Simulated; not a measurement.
# Nd2Pd2P2, a composed functional: a self-consistent calculation at fixed positions

Program: an electronic-structure code (development build), plane waves with its own PAW datasets. The cell matches entry 8103183 of the Crystallography Open Database, at 1.043 times its volume per atom.

## Input

Lengths are in Å, energies in eV and positions fractional. Keys for the starting density, mixing and convergence are left out.

```yaml
crystal:
  lattice:
    - [4.26488667, 0.0, 0.0]
    - [-2.13244334, 3.69349732, 0.0]
    - [0.0, 0.0, 7.76014687]
  atoms:
    - { symbol: Nd, position: [0.0, 0.0, 0.5] }
    - { symbol: Nd, position: [0.0, 0.0, 0.0] }
    - { symbol: Pd, position: [0.6667, 0.3333, 0.75] }
    - { symbol: Pd, position: [0.3334, 0.6667, 0.25] }
    - { symbol: P, position: [0.3333, 0.6667, 0.75] }
    - { symbol: P, position: [0.6666, 0.3333, 0.25] }
kpoints:
  mp_grid: { grid: [5, 5, 3], shift: [0.0, 0.0, 0.0] }
magnetization:
  spin_polarized: false
scf:
  occupations: { method: gaussian, width: 0.2423 }
  lower_state_search: "off"
hamiltonian:
  pseudopotentials: { kind: paw }
  xc: { exchange: rpbe, correlation: vwn5 }
basis:
  ecutwfc: 420
```

## Result

- Free energy: -30439.2816 eV per cell, -5073.2136 eV per atom (its zero depends on the PAW datasets)
- Energy extrapolated to zero smearing: -30438.8004 eV per cell
- Valence electrons: 74
- k-points at the start of the run: 18
- Spin: not polarised

Electrons near each atom are the smooth valence density's integral over a sphere (radii in Å: Nd 1.40, Pd 1.40, P 1.39). The spheres may overlap, only waves up to 11 Å⁻¹ are summed, and the values aren't ionic charges.

| Atom | Electrons |
|---|---|
| Nd 1 | 11.54 |
| Nd 2 | 11.54 |
| Pd 3 | 17.52 |
| Pd 4 | 17.52 |
| P 5 | 4.76 |
| P 6 | 4.76 |

Long-wave Fourier components of the smooth valence density, as its integral over the cell times exp(-iG·r), in electrons:

| h k l | d, Å | Re | Im |
|---|---|---|---|
| 0 0 2 | 3.880 | -16.0 | 0.00 |
| 1 0 0 | 3.693 | 0.31 | 0.00 |
| 1 -1 0 | 3.693 | 0.31 | 0.00 |
| 0 1 0 | 3.693 | 0.32 | 0.00 |
| 1 0 1 | 3.335 | -17.9 | 0.01 |
| 1 0 -1 | 3.335 | 17.9 | -0.01 |
| 1 -1 1 | 3.335 | 17.9 | -0.01 |
| 1 -1 -1 | 3.335 | -17.9 | 0.01 |
| 0 1 1 | 3.335 | 17.9 | 0.00 |
| 0 1 -1 | 3.335 | -17.9 | 0.00 |
| 1 0 2 | 2.675 | 23.2 | 0.00 |
| 1 0 -2 | 2.675 | 23.2 | 0.00 |
| 1 -1 2 | 2.675 | 23.2 | 0.00 |
| 1 -1 -2 | 2.675 | 23.2 | 0.00 |

A later search on this cell and these settings reached a state 3.1 meV per atom lower, so the state above isn't the ground state.
